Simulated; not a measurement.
# Sb2I2Te2, a composed functional: a self-consistent calculation at fixed positions

Program: an electronic-structure code (development build), plane waves with its own PAW datasets. The cell is a crystal's, with a point defect. It was generated, and needn't be a real material.

## Input

Lengths are in Å, energies in eV and positions fractional. Keys for the starting density, mixing and convergence are left out.

```yaml
crystal:
  lattice:
    - [7.439409, -0.020733, 0.102964]
    - [0.439199, 5.817481, 3.936741]
    - [-1.10158, -1.007832, 3.945929]
  atoms:
    - { symbol: Sb, position: [0.74436, 0.510716, 0.619897] }
    - { symbol: Sb, position: [0.239859, 0.490811, 0.333705] }
    - { symbol: I, position: [0.110338, 0.24538, 0.955072] }
    - { symbol: Te, position: [0.90205, 0.759087, 0.067214] }
    - { symbol: I, position: [0.658408, 0.192652, 0.234694] }
    - { symbol: Te, position: [0.358358, 0.800348, 0.793812] }
kpoints:
  mp_grid: { grid: [2, 2, 3], shift: [0, 0, 0] }
magnetization:
  spin_polarized: false
scf:
  occupations: { method: fermi_dirac }
hamiltonian:
  pseudopotentials: { kind: paw }
  xc:
    exchange: pbe
    correlation: pbe
    exx: { coeff: 0.212, omega: 0.339 }
basis:
  ecutwfc: 420
```

## Result

The hybrid ran on the mesh above. Its free energy and density were then corrected to a 3×3×5 mesh, by adding the change that a PBE run showed between the two meshes.

- Free energy: -41977.0319 eV per cell, -6996.1720 eV per atom (its zero depends on the PAW datasets)
- Valence electrons: 96
- k-points at the start of the run: 8
- Spin: not polarised

Electrons near each atom are the smooth valence density's integral over a sphere (radii in Å: Sb 1.40, I 1.40, Te 1.40). The spheres may overlap, only waves up to 11 Å⁻¹ are summed, and the values aren't ionic charges.

| Atom | Electrons |
|---|---|
| Sb 1 | 12.82 |
| Sb 2 | 12.97 |
| I 3 | 15.13 |
| Te 4 | 14.04 |
| I 5 | 15.08 |
| Te 6 | 13.99 |

Long-wave Fourier components of the smooth valence density, as its integral over the cell times exp(-iG·r), in electrons:

| h k l | d, Å | Re | Im |
|---|---|---|---|
| 1 0 0 | 7.120 | 6.35 | 0.19 |
| 0 1 0 | 6.610 | -15.1 | -1.45 |
| 1 1 0 | 5.274 | -1.85 | 0.32 |
| 1 -1 0 | 4.505 | -7.01 | 1.91 |
| 0 1 1 | 3.956 | 0.41 | 1.16 |
| 1 0 -1 | 3.875 | 7.36 | -2.94 |
| 0 0 1 | 3.848 | 13.2 | -4.38 |
| 1 -1 -1 | 3.790 | 5.66 | 1.98 |
| 2 0 0 | 3.560 | -21.0 | -3.20 |
| 2 1 0 | 3.362 | -22.6 | 5.16 |
| 0 2 0 | 3.305 | -18.6 | -0.95 |
| 1 1 1 | 3.201 | 28.3 | 0.16 |
| 1 2 0 | 3.195 | 5.31 | 1.23 |
| 2 0 -1 | 3.084 | 27.3 | -1.90 |

This state isn't known to be the ground state.
